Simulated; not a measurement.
# S4Nb2, B3LYP: a self-consistent calculation at fixed positions

Program: an electronic-structure code (development build), plane waves with its own PAW datasets. The cell is a known structure type with other elements put in, at an estimated volume. It was generated, and needn't be a real material.

## Input

Lengths are in Å, energies in eV and positions fractional. Keys for the starting density, mixing and convergence are left out.

```yaml
crystal:
  lattice:
    - [3.721266, 0.0, 0.0]
    - [0.0, 3.721266, 0.0]
    - [0.0, 0.0, 7.592293]
  atoms:
    - { symbol: S, position: [0.0, 0.0, 0.0] }
    - { symbol: S, position: [0.5, 0.5, 0.0] }
    - { symbol: S, position: [0.5, 0.0, 0.63] }
    - { symbol: S, position: [0.0, 0.5, 0.37] }
    - { symbol: Nb, position: [0.5, 0.0, 0.27], spin: 1.0 }
    - { symbol: Nb, position: [0.0, 0.5, 0.73], spin: 1.0 }
kpoints:
  mp_grid: { grid: [5, 5, 3], shift: [0, 0, 0] }
magnetization:
  spin_polarized: true
scf:
  occupations: { method: fermi_dirac }
hamiltonian:
  pseudopotentials: { kind: paw }
  xc: b3lyp
basis:
  ecutwfc: 420
```

## Result

- Free energy: -12755.7650 eV per cell, -2125.9608 eV per atom (its zero depends on the PAW datasets)
- Energy extrapolated to zero smearing: -12755.7474 eV per cell
- Valence electrons: 50
- k-points at the start of the run: 12
- Spin: collinear
- Total spin moment of the cell: about 2.6 μB

Electrons near each atom are the smooth valence density's integral over a sphere (radii in Å: S 1.32, Nb 1.40). The spheres may overlap, only waves up to 11 Å⁻¹ are summed, and the values aren't ionic charges. The spin moments are the program's own, from other spheres that don't overlap.

| Atom | Electrons | Spin moment, μB |
|---|---|---|
| S 1 | 5.37 | -0.11 |
| S 2 | 5.37 | -0.11 |
| S 3 | 5.42 | -0.02 |
| S 4 | 5.42 | -0.02 |
| Nb 5 | 11.05 | 1.09 |
| Nb 6 | 11.05 | 1.09 |

Long-wave Fourier components of the smooth valence density, as the integral over the cell of the density times exp(-iG·r), in electrons:

| h k l | d, Å | Re | Im |
|---|---|---|---|
| 0 0 1 | 7.592 | 0.41 | 0.00 |
| 0 0 2 | 3.796 | -9.49 | 0.00 |
| 0 1 1 | 3.341 | 0.00 | -10.3 |
| 0 1 -1 | 3.341 | 0.00 | 10.3 |
| 1 0 1 | 3.341 | 0.00 | 10.3 |
| 1 0 -1 | 3.341 | 0.00 | -10.3 |
| 0 1 2 | 2.657 | 0.00 | -1.37 |
| 0 1 -2 | 2.657 | 0.00 | 1.37 |
| 1 0 2 | 2.657 | 0.00 | 1.37 |
| 1 0 -2 | 2.657 | 0.00 | -1.37 |
| 1 1 0 | 2.631 | -11.4 | 0.00 |
| 1 -1 0 | 2.631 | -11.4 | 0.00 |
| 0 0 3 | 2.531 | 10.5 | 0.00 |
| 1 1 1 | 2.486 | 7.34 | 0.00 |

This state isn't known to be the ground state.
